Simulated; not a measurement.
# Mn2Ni2, a composed functional: a self-consistent calculation at fixed positions

Program: an electronic-structure code (development build), plane waves with its own PAW datasets. The cell is a known structure type with other elements put in, at an estimated volume. It was generated, and needn't be a real material.

## Input

Lengths are in Å, energies in eV and positions fractional. Keys for the starting density, mixing and convergence are left out.

```yaml
crystal:
  lattice:
    - [4.54070267, 0.0, 0.0]
    - [0.0, 4.13594939, 0.0]
    - [-0.33559176, 0.0, 2.81432269]
  atoms:
    - { symbol: Mn, position: [0.193, 0.75, 0.0525], spin: 4.5 }
    - { symbol: Mn, position: [0.807, 0.25, 0.9475], spin: 4.5 }
    - { symbol: Ni, position: [0.279, 0.25, 0.5274], spin: 2.0 }
    - { symbol: Ni, position: [0.721, 0.75, 0.4726], spin: 2.0 }
kpoints:
  mp_grid: { grid: [2, 3, 4], shift: [0, 0, 0] }
magnetization:
  spin_polarized: true
scf:
  occupations: { method: fermi_dirac }
hamiltonian:
  pseudopotentials: { kind: paw }
  xc: { preset: r2scan0, exx: 0.077 }
basis:
  ecutwfc: 500
```

## Result

The hybrid ran on the mesh above. Its free energy and density were then corrected to a 4×4×6 mesh, by adding the change that an r2SCAN run showed between the two meshes.

- Free energy: -19496.3176 eV per cell, -4874.0794 eV per atom (its zero depends on the PAW datasets)
- Valence electrons: 66
- k-points at the start of the run: 12
- Spin: collinear
- Total spin moment of the cell: about 9.9 μB

Electrons near each atom are the smooth valence density's integral over a sphere (radii in Å: Mn 1.40, Ni 1.38). The spheres may overlap, only waves up to 11 Å⁻¹ are summed, and the values aren't ionic charges. The spin moments are the program's own, from other spheres that don't overlap.

| Atom | Electrons | Spin moment, μB |
|---|---|---|
| Mn 1 | 14.46 | 3.89 |
| Mn 2 | 14.46 | 3.89 |
| Ni 3 | 17.70 | 1.07 |
| Ni 4 | 17.70 | 1.07 |

Long-wave Fourier components of the smooth valence density, as the integral over the cell of the density times exp(-iG·r), in electrons:

| h k l | d, Å | Re | Im |
|---|---|---|---|
| 1 0 0 | 4.509 | 3.06 | 0.00 |
| 1 1 0 | 3.048 | -7.41 | 0.00 |
| 1 -1 0 | 3.048 | 7.41 | 0.00 |
| 0 0 1 | 2.814 | -7.12 | 0.00 |
| 1 0 -1 | 2.526 | 12.0 | 0.00 |
| 0 1 1 | 2.327 | 9.57 | 0.00 |
| 0 1 -1 | 2.327 | -9.57 | 0.00 |
| 1 0 1 | 2.270 | 8.43 | 0.00 |
| 2 0 0 | 2.254 | -34.0 | 0.00 |
| 1 1 -1 | 2.155 | 34.6 | 0.00 |
| 1 -1 -1 | 2.155 | -34.6 | 0.00 |
| 0 2 0 | 2.068 | -36.9 | 0.00 |
| 1 1 1 | 1.990 | 34.4 | 0.00 |
| 1 -1 1 | 1.990 | -34.4 | 0.00 |

This state isn't known to be the ground state. The atoms' spin moments are those before the correction to the finer mesh.
